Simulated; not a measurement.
# S4Yb2Ni2, PBE: a self-consistent calculation at fixed positions

Program: an electronic-structure code (development build), plane waves with its own PAW datasets. The cell is a known structure type with other elements put in, then strained and with its atoms displaced. It was generated, and needn't be a real material.

## Input

Lengths are in Å, energies in eV and positions fractional. Keys for the starting density, mixing and convergence are left out.

```yaml
crystal:
  lattice:
    - [4.153861, -0.01129, -0.06822]
    - [-0.01129, 4.150117, 0.001761]
    - [-0.136947, 0.003534, 8.480328]
  atoms:
    - { symbol: S, position: [0.712689, 0.238455, 0.505807] }
    - { symbol: S, position: [0.276734, 0.719081, 0.489912] }
    - { symbol: S, position: [0.341949, 0.194919, 0.129072] }
    - { symbol: S, position: [0.740433, 0.758788, 0.836311] }
    - { symbol: Yb, position: [0.273953, 0.242068, 0.813087], spin: 1.0 }
    - { symbol: Yb, position: [0.755944, 0.770328, 0.191611], spin: 1.0 }
    - { symbol: Ni, position: [0.280252, 0.272605, 0.41977], spin: 2.0 }
    - { symbol: Ni, position: [0.792193, 0.727618, 0.614955], spin: 2.0 }
kpoints:
  mp_grid: { grid: [4, 4, 2], shift: [0.0, 0.5, 0.5] }
magnetization:
  spin_polarized: true
scf:
  occupations: { method: gaussian, width: 0.1298 }
hamiltonian:
  pseudopotentials: { kind: paw }
  xc: pbe
basis:
  ecutwfc: 420
```

## Result

- Free energy: -42884.3763 eV per cell, -5360.5470 eV per atom (its zero depends on the PAW datasets)
- Energy extrapolated to zero smearing: -42884.3371 eV per cell
- Valence electrons: 108
- k-points at the start of the run: 16
- Spin: collinear, with every site's spin moment under 0.01 μB

Electrons near each atom are the smooth valence density's integral over a sphere (radii in Å: S 1.32, Yb 1.40, Ni 1.38). The spheres may overlap, only waves up to 11 Å⁻¹ are summed, and the values aren't ionic charges.

| Atom | Electrons |
|---|---|
| S 1 | 5.83 |
| S 2 | 5.79 |
| S 3 | 5.44 |
| S 4 | 5.80 |
| Yb 5 | 21.98 |
| Yb 6 | 21.99 |
| Ni 7 | 18.60 |
| Ni 8 | 18.48 |

Long-wave Fourier components of the smooth valence density, as its integral over the cell times exp(-iG·r), in electrons:

| h k l | d, Å | Re | Im |
|---|---|---|---|
| 0 0 1 | 8.477 | -15.5 | 3.41 |
| 0 0 2 | 4.239 | -11.9 | -1.72 |
| 1 0 0 | 4.152 | -5.09 | 0.52 |
| 0 1 0 | 4.150 | 0.21 | 0.01 |
| 1 0 -1 | 3.778 | -13.1 | -0.65 |
| 0 1 1 | 3.728 | 17.9 | -1.51 |
| 0 1 -1 | 3.726 | -5.83 | 3.26 |
| 1 0 1 | 3.682 | 10.3 | 3.44 |
| 1 0 -2 | 3.016 | -43.5 | -0.92 |
| 0 1 2 | 2.966 | 38.0 | -8.69 |
| 0 1 -2 | 2.964 | -45.6 | -5.83 |
| 1 -1 0 | 2.943 | 57.2 | -9.03 |
| 1 1 0 | 2.927 | -58.3 | 11.8 |
| 1 0 2 | 2.919 | 41.8 | -13.9 |

This state isn't known to be the ground state.
